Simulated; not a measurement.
# AlLiSi, PBE: a self-consistent calculation at fixed positions

Program: an electronic-structure code (development build), plane waves with its own PAW datasets. The cell matches entry 8103924 of the Crystallography Open Database, at 0.976 times its volume per atom.

## Input

Lengths are in Å, energies in eV and positions fractional. Keys for the starting density, mixing and convergence are left out.

```yaml
crystal:
  lattice:
    - [0.0, 2.940997, 2.940997]
    - [2.940997, 0.0, 2.940997]
    - [2.940997, 2.940997, 0.0]
  atoms:
    - { symbol: Al, position: [0.0, 0.0, 0.0] }
    - { symbol: Li, position: [0.5, 0.5, 0.5] }
    - { symbol: Si, position: [0.25, 0.25, 0.25] }
kpoints:
  mp_grid: { grid: [5, 5, 5], shift: [0.0, 0.0, 0.0] }
magnetization:
  spin_polarized: false
scf:
  occupations: { method: fermi_dirac }
  lower_state_search: "off"
hamiltonian:
  pseudopotentials: { kind: paw }
  xc: pbe
basis:
  ecutwfc: 420
```

## Result

- Free energy: -1378.6104 eV per cell, -459.5368 eV per atom (its zero depends on the PAW datasets)
- Energy extrapolated to zero smearing: -1378.6068 eV per cell
- Valence electrons: 10
- k-points at the start of the run: 10
- Spin: not polarised

Electrons near each atom are the smooth valence density's integral over a sphere (radii in Å: Al 1.40, Li 1.40, Si 1.40). The spheres may overlap, only waves up to 11 Å⁻¹ are summed, and the values aren't ionic charges.

| Atom | Electrons |
|---|---|
| Al 1 | 2.13 |
| Li 2 | 2.95 |
| Si 3 | 3.50 |

Long-wave Fourier components of the smooth valence density, as its integral over the cell times exp(-iG·r), in electrons:

| h k l | d, Å | Re | Im |
|---|---|---|---|
| 0 1 0 | 3.396 | -1.21 | -1.55 |
| 1 0 0 | 3.396 | -1.21 | -1.55 |
| 0 0 1 | 3.396 | -1.21 | -1.55 |
| 1 1 1 | 3.396 | -1.21 | 1.55 |
| 0 1 1 | 2.941 | 1.22 | 0.00 |
| 1 0 1 | 2.941 | 1.22 | 0.00 |
| 1 1 0 | 2.941 | 1.22 | 0.00 |
| 0 1 -1 | 2.080 | 1.47 | 0.00 |
| 1 0 -1 | 2.080 | 1.47 | 0.00 |
| 1 1 2 | 2.080 | 1.47 | 0.00 |
| 1 2 1 | 2.080 | 1.47 | 0.00 |
| 1 -1 0 | 2.080 | 1.47 | 0.00 |
| 2 1 1 | 2.080 | 1.47 | 0.00 |
| 0 1 2 | 1.774 | -1.58 | -0.21 |

This state isn't known to be the ground state.
